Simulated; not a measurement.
# O3TiLa, r2SCAN: a self-consistent calculation at fixed positions

Program: an electronic-structure code (development build), plane waves with its own PAW datasets. The cell is strained, with displaced atoms. It was generated, and needn't be a real material.

## Input

Lengths are in Å, energies in eV and positions fractional. Keys for the starting density, mixing and convergence are left out.

```yaml
crystal:
  lattice:
    - [3.909538, 0.018742, 0.009278]
    - [0.018742, 3.861872, 0.000749]
    - [0.009278, 0.000749, 3.908616]
  atoms:
    - { symbol: O, position: [0.492638, 0.528163, 0.002957] }
    - { symbol: O, position: [0.002797, 0.510551, 0.492665] }
    - { symbol: O, position: [0.469466, 0.999732, 0.486116] }
    - { symbol: Ti, position: [0.480701, 0.509639, 0.520885] }
    - { symbol: La, position: [0.0156, 0.98116, 0.998385] }
kpoints:
  mp_grid: { grid: [5, 5, 5], shift: [0.5, 0.0, 0.5] }
magnetization:
  spin_polarized: false
scf:
  occupations: { method: gaussian, width: 0.0374 }
  lower_state_search: "off"
hamiltonian:
  pseudopotentials: { kind: paw }
  xc: r2scan
basis:
  ecutwfc: 500
```

## Result

- Free energy: -10484.1156 eV per cell, -2096.8231 eV per atom (its zero depends on the PAW datasets)
- Energy extrapolated to zero smearing: -10484.1143 eV per cell
- Valence electrons: 41
- k-points at the start of the run: 63
- Spin: not polarised

Electrons near each atom are the smooth valence density's integral over a sphere (radii in Å: O 0.95, Ti 1.40, La 1.40). The spheres may overlap, only waves up to 11 Å⁻¹ are summed, and the values aren't ionic charges.

| Atom | Electrons |
|---|---|
| O 1 | 5.81 |
| O 2 | 5.81 |
| O 3 | 5.82 |
| Ti 4 | 12.37 |
| La 5 | 8.16 |

Long-wave Fourier components of the smooth valence density, as its integral over the cell times exp(-iG·r), in electrons:

| h k l | d, Å | Re | Im |
|---|---|---|---|
| 1 0 0 | 3.909 | -7.90 | -2.95 |
| 0 0 1 | 3.909 | -7.95 | 0.41 |
| 0 1 0 | 3.862 | -7.96 | 2.47 |
| 1 0 1 | 2.771 | 5.81 | 0.57 |
| 1 1 0 | 2.761 | 6.00 | -0.55 |
| 1 0 -1 | 2.757 | 5.68 | 1.77 |
| 0 1 1 | 2.748 | 5.84 | -0.49 |
| 0 1 -1 | 2.747 | 5.91 | 1.42 |
| 1 -1 0 | 2.734 | 5.64 | 0.42 |
| 1 1 1 | 2.259 | 7.14 | 0.79 |
| 1 1 -1 | 2.251 | 7.30 | -1.54 |
| 1 -1 1 | 2.244 | 6.96 | 1.33 |
| 1 -1 -1 | 2.237 | 7.29 | -0.96 |
| 2 0 0 | 1.955 | 14.4 | 2.15 |

This state isn't known to be the ground state.
